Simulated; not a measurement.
# Li10S5, r2SCAN: a self-consistent calculation at fixed positions

Program: an electronic-structure code (development build), plane waves with its own PAW datasets. The cell is a slab in vacuum. It was generated, and needn't be a real material.

## Input

Lengths are in Å, energies in eV and positions fractional. Keys for the starting density, mixing and convergence are left out.

```yaml
crystal:
  lattice:
    - [4.040919, 0.0, 0.0]
    - [2.12309, 3.493771, 0.0]
    - [0.0, 0.0, 25.411418]
  atoms:
    - { symbol: Li, position: [0.331735, 0.327208, 0.011267] }
    - { symbol: Li, position: [0.633423, 0.617186, 0.149121] }
    - { symbol: Li, position: [0.046237, 0.821773, 0.284823] }
    - { symbol: Li, position: [0.318117, 0.109842, 0.407057] }
    - { symbol: Li, position: [0.627182, 0.39358, 0.54035] }
    - { symbol: Li, position: [0.879927, 0.965701, 0.086747] }
    - { symbol: Li, position: [0.330718, 0.22026, 0.208513] }
    - { symbol: Li, position: [0.623707, 0.487587, 0.342379] }
    - { symbol: Li, position: [0.997409, 0.795464, 0.466223] }
    - { symbol: Li, position: [0.32157, 0.997431, 0.599303] }
    - { symbol: S, position: [0.320485, 0.239035, 0.116355] }
    - { symbol: S, position: [0.658034, 0.54641, 0.248416] }
    - { symbol: S, position: [0.961468, 0.822929, 0.373983] }
    - { symbol: S, position: [0.32505, 0.118338, 0.50628] }
    - { symbol: S, position: [0.627909, 0.412296, 0.644053] }
kpoints:
  mp_grid: { grid: [5, 5, 1], shift: [0.5, 0.0, 0.0] }
magnetization:
  spin_polarized: false
scf:
  occupations: { method: cold, width: 0.1639 }
  lower_state_search: "off"
hamiltonian:
  pseudopotentials: { kind: paw }
  xc: r2scan
basis:
  ecutwfc: 500
```

## Result

- Free energy: -6597.0700 eV per cell, -439.8047 eV per atom (its zero depends on the PAW datasets)
- Energy extrapolated to zero smearing: -6597.0678 eV per cell
- Valence electrons: 60
- k-points at the start of the run: 13
- Spin: not polarised

Electrons near each atom are the smooth valence density's integral over a sphere (radii in Å: Li 1.40, S 1.32). The spheres may overlap, only waves up to 11 Å⁻¹ are summed, and the values aren't ionic charges.

| Atom | Electrons |
|---|---|
| Li 1 | 2.31 |
| Li 2 | 2.88 |
| Li 3 | 3.00 |
| Li 4 | 2.87 |
| Li 5 | 2.88 |
| Li 6 | 2.99 |
| Li 7 | 2.86 |
| Li 8 | 2.93 |
| Li 9 | 2.85 |
| Li 10 | 2.77 |
| S 11 | 5.47 |
| S 12 | 5.41 |
| S 13 | 5.47 |
| S 14 | 5.42 |
| S 15 | 5.01 |

Long-wave Fourier components of the smooth valence density, as its integral over the cell times exp(-iG·r), in electrons:

| h k l | d, Å | Re | Im |
|---|---|---|---|
| 0 0 1 | 25.411 | -14.3 | -21.3 |
| 0 0 2 | 12.706 | 3.23 | -9.72 |
| 0 0 3 | 8.470 | -0.46 | -0.28 |
| 0 0 4 | 6.353 | -5.06 | -2.37 |
| 0 0 5 | 5.082 | -2.11 | -1.67 |
| 0 0 6 | 4.235 | 1.19 | 1.84 |
| 0 0 7 | 3.630 | -5.67 | 8.12 |
| 1 1 0 | 3.542 | -0.55 | 0.33 |
| 1 1 1 | 3.508 | -1.61 | 5.78 |
| 1 1 -1 | 3.508 | -5.62 | 0.46 |
| 0 1 0 | 3.494 | -0.43 | -4.12 |
| 0 1 1 | 3.461 | 0.49 | -1.84 |
| 0 1 -1 | 3.461 | -5.86 | -2.69 |
| 1 0 0 | 3.453 | -6.24 | -1.87 |

This state isn't known to be the ground state.
